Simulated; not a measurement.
# CsN, PBE: a self-consistent calculation at fixed positions

Program: an electronic-structure code (development build), plane waves with its own PAW datasets. The cell is a known structure type with other elements put in, then strained and with its atoms displaced. It was generated, and needn't be a real material.

## Input

Lengths are in Å, energies in eV and positions fractional. Keys for the starting density, mixing and convergence are left out.

```yaml
crystal:
  lattice:
    - [-0.069394, 3.042273, 2.864333]
    - [2.970088, -0.035538, 2.830477]
    - [2.894105, 2.932434, 0.040446]
  atoms:
    - { symbol: Cs, position: [0.030041, 0.039334, 0.935655] }
    - { symbol: "N", position: [0.50173, 0.542426, 0.475034] }
kpoints:
  mp_grid: { grid: [5, 5, 6], shift: [0.5, 0.5, 0.5] }
magnetization:
  spin_polarized: false
scf:
  occupations: { method: fermi_dirac, width: 0.0712 }
  lower_state_search: "off"
hamiltonian:
  pseudopotentials: { kind: paw }
  xc: pbe
basis:
  ecutwfc: 420
```

## Result

- Free energy: -6051.1855 eV per cell, -3025.5928 eV per atom (its zero depends on the PAW datasets)
- Energy extrapolated to zero smearing: -6051.1489 eV per cell
- Valence electrons: 14
- k-points at the start of the run: 75
- Spin: not polarised

Electrons near each atom are the smooth valence density's integral over a sphere (radii in Å: Cs 1.40, N 1.02). The spheres may overlap, only waves up to 11 Å⁻¹ are summed, and the values aren't ionic charges.

| Atom | Electrons |
|---|---|
| Cs 1 | 6.69 |
| N 2 | 4.35 |

Long-wave Fourier components of the smooth valence density, as its integral over the cell times exp(-iG·r), in electrons:

| h k l | d, Å | Re | Im |
|---|---|---|---|
| 1 0 0 | 3.462 | 0.01 | -0.67 |
| 0 1 0 | 3.409 | 0.04 | 0.06 |
| 1 1 1 | 3.361 | 0.01 | 0.32 |
| 0 0 1 | 3.298 | -0.31 | 0.82 |
| 1 0 1 | 3.002 | 6.23 | 1.13 |
| 0 1 1 | 2.964 | 6.17 | 0.09 |
| 1 1 0 | 2.826 | 5.47 | -1.98 |
| 1 -1 0 | 2.162 | 3.10 | 0.61 |
| 2 1 1 | 2.085 | 2.84 | -0.45 |
| 1 1 2 | 2.060 | 2.68 | 0.33 |
| 1 2 1 | 2.049 | 2.57 | -0.97 |
| 1 0 -1 | 2.042 | 2.57 | -0.71 |
| 0 1 -1 | 2.032 | 2.35 | -1.22 |
| 2 0 1 | 1.835 | -1.34 | -0.20 |

This state isn't known to be the ground state.
